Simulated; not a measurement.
# Se2CrRb, r2SCAN +U: a self-consistent calculation at fixed positions

Program: an electronic-structure code (development build), plane waves with its own PAW datasets. The cell is a known structure type with other elements put in, then strained and with its atoms displaced. It was generated, and needn't be a real material.

## Input

Lengths are in Å, energies in eV and positions fractional. Keys for the starting density, mixing and convergence are left out.

```yaml
crystal:
  lattice:
    - [1.983952, 3.499964, 0.034419]
    - [-1.989536, 3.503187, -0.035019]
    - [-1.856922, 1.168149, 7.477491]
  atoms:
    - { symbol: Se, position: [0.246296, 0.503131, 0.712968] }
    - { symbol: Se, position: [0.746084, 0.471597, 0.293858] }
    - { symbol: Cr, position: [0.497714, 0.084078, 0.472366] }
    - { symbol: Rb, position: [0.044963, 0.859371, 0.027309] }
kpoints:
  mp_grid: { grid: [5, 5, 3], shift: [0.0, 0.0, 0.5] }
magnetization:
  spin_polarized: false
scf:
  occupations: { method: fermi_dirac }
  lower_state_search: "off"
hamiltonian:
  pseudopotentials: { kind: paw }
  xc: r2scan
  hubbard:
    projectors: all-electron-ortho-atomic
    sites: [{ species: Cr, l: d, u: 4.18, j: 0.98 }]
basis:
  ecutwfc: 500
```

## Result

- Free energy: -17614.8466 eV per cell, -4403.7116 eV per atom (its zero depends on the PAW datasets)
- Energy extrapolated to zero smearing: -17614.8031 eV per cell
- Valence electrons: 55
- k-points at the start of the run: 38
- Spin: not polarised

Electrons near each atom are the smooth valence density's integral over a sphere (radii in Å: Se 1.40, Cr 1.40, Rb 1.40). The spheres may overlap, only waves up to 11 Å⁻¹ are summed, and the values aren't ionic charges.

| Atom | Electrons |
|---|---|
| Se 1 | 14.92 |
| Se 2 | 15.14 |
| Cr 3 | 12.80 |
| Rb 4 | 7.55 |

Eigenvalues of the Hubbard occupation matrices (for one spin):

- Cr 3 3d: 0.06 0.15 0.29 0.85 0.97

Long-wave Fourier components of the smooth valence density, as its integral over the cell times exp(-iG·r), in electrons:

| h k l | d, Å | Re | Im |
|---|---|---|---|
| 0 0 1 | 7.509 | -12.7 | -3.34 |
| 0 0 2 | 3.754 | -6.89 | 2.74 |
| 1 1 0 | 3.460 | -2.33 | 7.99 |
| 1 0 0 | 3.428 | -5.36 | -1.48 |
| 0 1 1 | 3.402 | -2.06 | 6.92 |
| 1 1 1 | 3.344 | -9.36 | -3.27 |
| 0 1 0 | 3.333 | -11.6 | -3.23 |
| 1 0 -1 | 3.273 | -8.04 | -3.10 |
| 1 0 1 | 2.984 | 33.9 | -0.02 |
| 1 1 -1 | 2.974 | 30.2 | -0.47 |
| 0 1 2 | 2.907 | 32.0 | 1.14 |
| 0 1 -1 | 2.784 | 2.26 | 9.74 |
| 1 1 2 | 2.765 | 3.11 | 2.99 |
| 1 0 -2 | 2.701 | 5.32 | 3.68 |

A later search on this cell and these settings reached a state 1.6 meV per atom lower, so the state above isn't the ground state.
